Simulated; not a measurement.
# Np, r2SCAN: a self-consistent calculation at fixed positions

Program: an electronic-structure code (development build), plane waves with its own PAW datasets. The cell is a known structure type with other elements put in, at an estimated volume. It was generated, and needn't be a real material.

## Input

Lengths are in Å, energies in eV and positions fractional. Keys for the starting density, mixing and convergence are left out.

```yaml
crystal:
  lattice:
    - [-1.943901, 1.943901, 1.943901]
    - [1.943901, -1.943901, 1.943901]
    - [1.943901, 1.943901, -1.943901]
  atoms:
    - { symbol: Np, position: [0.0, 0.0, 0.0] }
kpoints:
  mp_grid: { grid: [7, 7, 7], shift: [0.5, 0.5, 0.5] }
magnetization:
  spin_polarized: false
scf:
  occupations: { method: fermi_dirac, width: 0.0196 }
  lower_state_search: standard
hamiltonian:
  pseudopotentials: { kind: paw }
  xc: r2scan
basis:
  ecutwfc: 500
```

## Result

- Free energy: -14569.9611 eV per cell, -14569.9611 eV per atom (its zero depends on the PAW datasets)
- Energy extrapolated to zero smearing: -14569.9595 eV per cell
- Valence electrons: 15
- k-points at the start of the run: 20
- Spin: not polarised

Electrons near each atom are the smooth valence density's integral over a sphere (radii in Å: Np 1.40). The spheres may overlap, only waves up to 11 Å⁻¹ are summed, and the values aren't ionic charges.

| Atom | Electrons |
|---|---|
| Np 1 | 12.05 |

Long-wave Fourier components of the smooth valence density, as the integral over the cell of the density times exp(-iG·r), in electrons:

| h k l | d, Å | Re | Im |
|---|---|---|---|
| 0 0 1 | 2.749 | 5.57 | 0.00 |
| 0 1 0 | 2.749 | 5.57 | 0.00 |
| 0 1 -1 | 2.749 | 5.57 | 0.00 |
| 1 0 0 | 2.749 | 5.57 | 0.00 |
| 1 0 -1 | 2.749 | 5.57 | 0.00 |
| 1 -1 0 | 2.749 | 5.57 | 0.00 |
| 1 1 -1 | 1.944 | 2.70 | 0.00 |
| 1 -1 1 | 1.944 | 2.70 | 0.00 |
| 1 -1 -1 | 1.944 | 2.70 | 0.00 |
| 0 1 1 | 1.587 | 1.20 | 0.00 |
| 0 1 -2 | 1.587 | 1.20 | 0.00 |
| 1 0 1 | 1.587 | 1.20 | 0.00 |
| 1 0 -2 | 1.587 | 1.20 | 0.00 |
| 1 -2 0 | 1.587 | 1.20 | 0.00 |

This state isn't known to be the ground state.
